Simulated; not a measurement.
# C5N2Br2, a composed functional: a self-consistent calculation at fixed positions

Program: an electronic-structure code (development build), plane waves with its own PAW datasets. The cell is a crystal's, with a point defect. It was generated, and needn't be a real material.

## Input

Lengths are in Å, energies in eV and positions fractional. Keys for the starting density, mixing and convergence are left out.

```yaml
crystal:
  lattice:
    - [5.144082, 0.043428, 0.037602]
    - [0.05262, 6.507067, 0.100734]
    - [-0.580319, 0.095434, 6.439819]
  atoms:
    - { symbol: C, position: [0.032841, 0.248666, 0.731628] }
    - { symbol: C, position: [0.963282, 0.752563, 0.275653] }
    - { symbol: C, position: [0.897281, 0.260035, 0.881252] }
    - { symbol: C, position: [0.116387, 0.751586, 0.119115] }
    - { symbol: C, position: [0.28232, 0.756963, 0.95927] }
    - { symbol: "N", position: [0.58591, 0.246436, 0.171642] }
    - { symbol: "N", position: [0.428953, 0.749014, 0.835544] }
    - { symbol: Br, position: [0.248198, 0.257662, 0.531112] }
    - { symbol: Br, position: [0.753269, 0.750663, 0.469644] }
kpoints:
  mp_grid: { grid: [4, 3, 3], shift: [0.5, 0.5, 0.5] }
magnetization:
  spin_polarized: false
scf:
  occupations: { method: fermi_dirac }
  lower_state_search: "off"
hamiltonian:
  pseudopotentials: { kind: paw }
  xc: { exchange: rpw86, correlation: lda }
basis:
  ecutwfc: 420
```

## Result

- Free energy: -7789.3441 eV per cell, -865.4827 eV per atom (its zero depends on the PAW datasets)
- Energy extrapolated to zero smearing: -7789.1846 eV per cell
- Valence electrons: 44
- k-points at the start of the run: 18
- Spin: not polarised

Electrons near each atom are the smooth valence density's integral over a sphere (radii in Å: C 1.06, N 1.02, Br 1.40). The spheres may overlap, only waves up to 11 Å⁻¹ are summed, and the values aren't ionic charges.

| Atom | Electrons |
|---|---|
| C 1 | 4.39 |
| C 2 | 4.22 |
| C 3 | 3.96 |
| C 4 | 4.37 |
| C 5 | 5.01 |
| N 6 | 4.03 |
| N 7 | 5.29 |
| Br 8 | 6.22 |
| Br 9 | 6.31 |

Long-wave Fourier components of the smooth valence density, as the integral over the cell of the density times exp(-iG·r), in electrons:

| h k l | d, Å | Re | Im |
|---|---|---|---|
| 0 1 0 | 6.504 | -0.14 | 3.47 |
| 0 0 1 | 6.442 | 1.11 | 0.96 |
| 1 0 0 | 5.126 | 3.33 | -2.87 |
| 0 1 1 | 4.649 | 4.40 | 2.66 |
| 0 1 -1 | 4.508 | -3.87 | 3.22 |
| 1 0 -1 | 4.184 | -5.95 | -2.51 |
| 1 1 0 | 4.064 | 0.56 | -1.08 |
| 1 -1 0 | 3.989 | -0.90 | 1.13 |
| 1 0 1 | 3.858 | 2.52 | -2.96 |
| 1 -1 -1 | 3.526 | -0.19 | 1.02 |
| 1 1 -1 | 3.511 | -0.29 | -1.61 |
| 1 1 1 | 3.367 | 26.0 | -1.08 |
| 1 -1 1 | 3.271 | -25.3 | 0.32 |
| 0 2 0 | 3.252 | -25.3 | 0.74 |

This state isn't known to be the ground state.
